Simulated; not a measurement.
# Yb2Pt4, PBE: a self-consistent calculation at fixed positions

Program: an electronic-structure code (development build), plane waves with its own PAW datasets. The cell is strained, with displaced atoms. It was generated, and needn't be a real material.

## Input

Lengths are in Å, energies in eV and positions fractional. Keys for the starting density, mixing and convergence are left out.

```yaml
crystal:
  lattice:
    - [0.006264, 3.708359, 3.798794]
    - [3.632575, 0.032858, 3.7722]
    - [3.676383, 3.725573, -0.01095]
  atoms:
    - { symbol: Yb, position: [0.098219, 0.97569, 0.973739] }
    - { symbol: Yb, position: [0.285379, 0.251348, 0.214795] }
    - { symbol: Pt, position: [0.61675, 0.579715, 0.668017] }
    - { symbol: Pt, position: [0.185839, 0.553935, 0.655773] }
    - { symbol: Pt, position: [0.609302, 0.591827, 0.152103] }
    - { symbol: Pt, position: [0.647799, 0.125313, 0.60506] }
kpoints:
  mp_grid: { grid: [4, 4, 4], shift: [0.5, 0.5, 0.0] }
magnetization:
  spin_polarized: false
scf:
  occupations: { method: fermi_dirac }
  lower_state_search: "off"
hamiltonian:
  pseudopotentials: { kind: paw }
  xc: pbe
basis:
  ecutwfc: 420
```

## Result

- Free energy: -77684.4938 eV per cell, -12947.4156 eV per atom (its zero depends on the PAW datasets)
- Energy extrapolated to zero smearing: -77684.3451 eV per cell
- Valence electrons: 120
- k-points at the start of the run: 32
- Spin: not polarised

Electrons near each atom are the smooth valence density's integral over a sphere (radii in Å: Yb 1.40, Pt 1.40). The spheres may overlap, only waves up to 11 Å⁻¹ are summed, and the values aren't ionic charges.

| Atom | Electrons |
|---|---|
| Yb 1 | 22.33 |
| Yb 2 | 22.29 |
| Pt 3 | 17.47 |
| Pt 4 | 17.60 |
| Pt 5 | 17.44 |
| Pt 6 | 17.53 |

Long-wave Fourier components of the smooth valence density, as the integral over the cell of the density times exp(-iG·r), in electrons:

| h k l | d, Å | Re | Im |
|---|---|---|---|
| 0 0 1 | 4.316 | 5.97 | 5.09 |
| 1 1 1 | 4.298 | -1.49 | -5.07 |
| 1 0 0 | 4.287 | -12.4 | -13.8 |
| 0 1 0 | 4.247 | -8.01 | -7.45 |
| 1 1 0 | 3.791 | 7.79 | -2.90 |
| 1 0 1 | 3.700 | 3.01 | -9.80 |
| 0 1 1 | 3.651 | 0.77 | 2.14 |
| 2 1 1 | 2.654 | 24.8 | -11.3 |
| 1 0 -1 | 2.643 | 24.0 | -17.5 |
| 0 1 -1 | 2.642 | 27.2 | 4.73 |
| 1 1 2 | 2.617 | 29.1 | 1.38 |
| 1 2 1 | 2.616 | 29.3 | 0.59 |
| 1 -1 0 | 2.581 | 27.9 | -8.45 |
| 1 1 -1 | 2.280 | 15.5 | -31.9 |

This state isn't known to be the ground state.
